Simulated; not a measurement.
# CoCl4, a composed functional: a self-consistent calculation at fixed positions

Program: an electronic-structure code (development build), plane waves with its own PAW datasets. The cell is a known structure type with other elements put in, at an estimated volume. It was generated, and needn't be a real material.

## Input

Lengths are in Å, energies in eV and positions fractional. Keys for the starting density, mixing and convergence are left out.

```yaml
crystal:
  lattice:
    - [5.046798, 0.0, 0.0]
    - [0.0, 5.046798, 0.0]
    - [0.0, 0.0, 5.046798]
  atoms:
    - { symbol: Co, position: [0.0, 0.0, 0.0], spin: 3.0 }
    - { symbol: Cl, position: [0.25, 0.25, 0.25] }
    - { symbol: Cl, position: [0.75, 0.75, 0.25] }
    - { symbol: Cl, position: [0.25, 0.75, 0.75] }
    - { symbol: Cl, position: [0.75, 0.25, 0.75] }
kpoints:
  mp_grid: { grid: [4, 4, 4], shift: [0, 0, 0] }
magnetization:
  spin_polarized: true
scf:
  occupations: { method: fermi_dirac }
hamiltonian:
  pseudopotentials: { kind: paw }
  xc: { exchange: pbe, correlation: pbe, exx: { coeff: 0.434 } }
basis:
  ecutwfc: 420
```

## Result

- Free energy: -9449.3149 eV per cell, -1889.8630 eV per atom (its zero depends on the PAW datasets)
- Energy extrapolated to zero smearing: -9449.3149 eV per cell
- Valence electrons: 45
- k-points at the start of the run: 10
- Spin: collinear
- Total spin moment of the cell: about 5.0 μB

Electrons near each atom are the smooth valence density's integral over a sphere (radii in Å: Co 1.39, Cl 1.28). The spheres may overlap, only waves up to 11 Å⁻¹ are summed, and the values aren't ionic charges. The spin moments are the program's own, from other spheres that don't overlap.

| Atom | Electrons | Spin moment, μB |
|---|---|---|
| Co 1 | 16.45 | 3.23 |
| Cl 2 | 6.17 | 0.32 |
| Cl 3 | 6.17 | 0.32 |
| Cl 4 | 6.17 | 0.32 |
| Cl 5 | 6.17 | 0.32 |

Long-wave Fourier components of the smooth valence density, as its integral over the cell times exp(-iG·r), in electrons:

| h k l | d, Å | Re | Im |
|---|---|---|---|
| 0 0 1 | 5.047 | 14.8 | 0.00 |
| 0 1 0 | 5.047 | 14.8 | 0.00 |
| 1 0 0 | 5.047 | 14.8 | 0.00 |
| 0 1 1 | 3.569 | 13.0 | 0.00 |
| 0 1 -1 | 3.569 | 13.0 | 0.00 |
| 1 0 1 | 3.569 | 13.0 | 0.00 |
| 1 0 -1 | 3.569 | 13.0 | 0.00 |
| 1 1 0 | 3.569 | 13.0 | 0.00 |
| 1 -1 0 | 3.569 | 13.0 | 0.00 |
| 1 1 1 | 2.914 | 12.0 | 13.3 |
| 1 1 -1 | 2.914 | 12.0 | -13.3 |
| 1 -1 1 | 2.914 | 12.0 | -13.3 |
| 1 -1 -1 | 2.914 | 12.0 | 13.3 |
| 0 0 2 | 2.523 | 0.85 | 0.00 |

This state isn't known to be the ground state.
